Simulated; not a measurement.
# SSe, PBE: a self-consistent calculation at fixed positions

Program: an electronic-structure code (development build), plane waves with its own PAW datasets. The cell is a known structure type with other elements put in, at an estimated volume. It was generated, and needn't be a real material.

## Input

Lengths are in Å, energies in eV and positions fractional. Keys for the starting density, mixing and convergence are left out.

```yaml
crystal:
  lattice:
    - [0.0, 2.809566, 2.809566]
    - [2.809566, 0.0, 2.809566]
    - [2.809566, 2.809566, 0.0]
  atoms:
    - { symbol: S, position: [0.0, 0.0, 0.0] }
    - { symbol: Se, position: [0.25, 0.25, 0.25] }
kpoints:
  mp_grid: { grid: [6, 6, 6], shift: [0.0, 0.0, 0.0] }
magnetization:
  spin_polarized: false
scf:
  occupations: { method: methfessel_paxton, width: 0.1539 }
  lower_state_search: "off"
hamiltonian:
  pseudopotentials: { kind: paw }
  xc: pbe
basis:
  ecutwfc: 420
```

## Result

- Free energy: -6369.2597 eV per cell, -3184.6298 eV per atom (its zero depends on the PAW datasets)
- Energy extrapolated to zero smearing: -6369.2597 eV per cell
- Valence electrons: 22
- k-points at the start of the run: 16
- Spin: not polarised

Electrons near each atom are the smooth valence density's integral over a sphere (radii in Å: S 1.32, Se 1.40). The spheres may overlap, only waves up to 11 Å⁻¹ are summed, and the values aren't ionic charges.

| Atom | Electrons |
|---|---|
| S 1 | 5.31 |
| Se 2 | 14.95 |

Long-wave Fourier components of the smooth valence density, as its integral over the cell times exp(-iG·r), in electrons:

| h k l | d, Å | Re | Im |
|---|---|---|---|
| 0 0 1 | 3.244 | 2.88 | -11.3 |
| 0 1 0 | 3.244 | 2.88 | -11.3 |
| 1 0 0 | 3.244 | 2.88 | -11.3 |
| 1 1 1 | 3.244 | 2.88 | 11.3 |
| 0 1 1 | 2.810 | -8.08 | 0.00 |
| 1 0 1 | 2.810 | -8.08 | 0.00 |
| 1 1 0 | 2.810 | -8.08 | 0.00 |
| 1 2 1 | 1.987 | 8.54 | 0.00 |
| 2 1 1 | 1.987 | 8.54 | 0.00 |
| 0 1 -1 | 1.987 | 8.54 | 0.00 |
| 1 0 -1 | 1.987 | 8.54 | 0.00 |
| 1 1 2 | 1.987 | 8.54 | 0.00 |
| 1 -1 0 | 1.987 | 8.54 | 0.00 |
| 1 1 -1 | 1.694 | 0.26 | -6.53 |

This state isn't known to be the ground state.
